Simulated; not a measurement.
# F2Sn2Ca2, PBE with spin-orbit coupling: a self-consistent calculation at fixed positions

Program: an electronic-structure code (development build), plane waves with its own PAW datasets. The cell is a known structure type with other elements put in, at an estimated volume. It was generated, and needn't be a real material.

## Input

Lengths are in Å, energies in eV and positions fractional. Keys for the starting density, mixing and convergence are left out.

```yaml
crystal:
  lattice:
    - [-2.185788, 3.445993, 3.77395]
    - [4.371575, 0.0, 0.0]
    - [2.185788, 3.445993, -3.77395]
  atoms:
    - { symbol: F, position: [0.89909, 0.68259, 0.53391] }
    - { symbol: F, position: [0.46609, 0.68259, 0.10091] }
    - { symbol: Sn, position: [0.3206, 0.013, 0.2946] }
    - { symbol: Sn, position: [0.7054, 0.013, 0.6794] }
    - { symbol: Ca, position: [0.3058, 0.3058, 0.6942] }
    - { symbol: Ca, position: [0.8876, 0.3876, 0.1124] }
kpoints:
  mp_grid: { grid: [4, 5, 4], shift: [0.0, 0.5, 0.0] }
magnetization:
  noncollinear: true
  spin_orbit: true
scf:
  occupations: { method: gaussian, width: 0.1096 }
hamiltonian:
  pseudopotentials: { kind: paw_fr }
  xc: pbe
basis:
  ecutwfc: 420
```

## Result

- Free energy: -17303.1821 eV per cell, -2883.8637 eV per atom (its zero depends on the PAW datasets)
- Energy extrapolated to zero smearing: -17303.1719 eV per cell
- Valence electrons: 62
- k-points at the start of the run: 27
- Spin: spinor wavefunctions, with every site's spin moment under 0.01 μB

Electrons near each atom are the smooth valence density's integral over a sphere (radii in Å: F 0.96, Sn 1.40, Ca 1.40). The spheres may overlap, only waves up to 11 Å⁻¹ are summed, and the values aren't ionic charges.

| Atom | Electrons |
|---|---|
| F 1 | 6.64 |
| F 2 | 6.64 |
| Sn 3 | 12.44 |
| Sn 4 | 12.44 |
| Ca 5 | 8.62 |
| Ca 6 | 8.48 |

Long-wave Fourier components of the smooth valence density, as its integral over the cell times exp(-iG·r), in electrons:

| h k l | d, Å | Re | Im |
|---|---|---|---|
| 0 0 1 | 5.090 | -5.90 | -0.87 |
| 1 0 0 | 5.090 | -5.90 | 0.87 |
| 0 1 0 | 3.783 | 7.20 | -1.18 |
| 1 -1 -1 | 3.783 | 7.20 | -1.19 |
| 1 0 -1 | 3.774 | 7.23 | -1.33 |
| 0 1 1 | 3.692 | -4.20 | 0.00 |
| 1 -1 0 | 3.692 | -4.20 | 0.00 |
| 1 0 1 | 3.446 | -11.8 | 0.00 |
| 0 1 -1 | 2.639 | -11.0 | -2.53 |
| 1 1 0 | 2.639 | -11.0 | -2.53 |
| 1 -1 -2 | 2.639 | -11.0 | -2.53 |
| 2 -1 -1 | 2.639 | -11.0 | -2.53 |
| 0 1 2 | 2.547 | -11.9 | 15.1 |
| 1 1 1 | 2.547 | -11.9 | -15.1 |

This state isn't known to be the ground state.
